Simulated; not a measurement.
# MnF6Lu2, a composed functional: a self-consistent calculation at fixed positions

Program: an electronic-structure code (development build), plane waves with its own PAW datasets. The cell is a known structure type with other elements put in, at an estimated volume. It was generated, and needn't be a real material.

## Input

Lengths are in Å, energies in eV and positions fractional. Keys for the starting density, mixing and convergence are left out.

```yaml
crystal:
  lattice:
    - [2.64120071, 4.57469362, 0.0]
    - [-2.64120071, 4.57469362, 0.0]
    - [0.0, 0.0, 4.91395037]
  atoms:
    - { symbol: Mn, position: [0.0, 0.0, 0.0] }
    - { symbol: F, position: [0.329, 0.671, 0.259] }
    - { symbol: F, position: [0.0, 0.329, 0.259] }
    - { symbol: F, position: [0.671, 0.0, 0.259] }
    - { symbol: F, position: [0.0, 0.671, 0.741] }
    - { symbol: F, position: [0.671, 0.329, 0.741] }
    - { symbol: F, position: [0.329, 0.0, 0.741] }
    - { symbol: Lu, position: [0.3333, 0.3334, 0.5] }
    - { symbol: Lu, position: [0.6667, 0.6666, 0.5] }
kpoints:
  mp_grid: { grid: [4, 4, 4], shift: [0.0, 0.0, 0.0] }
magnetization:
  spin_polarized: false
scf:
  occupations: { method: cold, width: 0.1553 }
  lower_state_search: "off"
hamiltonian:
  pseudopotentials: { kind: paw }
  xc: { exchange: { slater: 0.48, rpbe: 0.52 }, correlation: lda }
basis:
  ecutwfc: 420
```

## Result

- Free energy: -38070.5106 eV per cell, -4230.0567 eV per atom (its zero depends on the PAW datasets)
- Energy extrapolated to zero smearing: -38070.5005 eV per cell
- Valence electrons: 107
- k-points at the start of the run: 24
- Spin: not polarised

Electrons near each atom are the smooth valence density's integral over a sphere (radii in Å: Mn 1.40, F 0.96, Lu 1.40). The spheres may overlap, only waves up to 11 Å⁻¹ are summed, and the values aren't ionic charges.

| Atom | Electrons |
|---|---|
| Mn 1 | 14.37 |
| F 2 | 6.78 |
| F 3 | 6.78 |
| F 4 | 6.78 |
| F 5 | 6.78 |
| F 6 | 6.78 |
| F 7 | 6.78 |
| Lu 8 | 23.40 |
| Lu 9 | 23.40 |

Long-wave Fourier components of the smooth valence density, as its integral over the cell times exp(-iG·r), in electrons:

| h k l | d, Å | Re | Im |
|---|---|---|---|
| 0 0 1 | 4.914 | -31.5 | 0.00 |
| 0 1 0 | 4.575 | -7.44 | 0.00 |
| 1 0 0 | 4.575 | -7.41 | 0.00 |
| 1 1 0 | 4.575 | -7.41 | 0.00 |
| 0 1 1 | 3.348 | 29.4 | 0.00 |
| 0 1 -1 | 3.348 | 29.4 | 0.00 |
| 1 0 1 | 3.348 | 29.4 | 0.00 |
| 1 0 -1 | 3.348 | 29.4 | 0.00 |
| 1 1 1 | 3.348 | 29.4 | 0.00 |
| 1 1 -1 | 3.348 | 29.4 | 0.00 |
| 1 -1 0 | 2.641 | 26.3 | 0.00 |
| 1 2 0 | 2.641 | 26.3 | 0.00 |
| 2 1 0 | 2.641 | 26.3 | 0.00 |
| 0 0 2 | 2.457 | 11.0 | 0.00 |

This state isn't known to be the ground state.
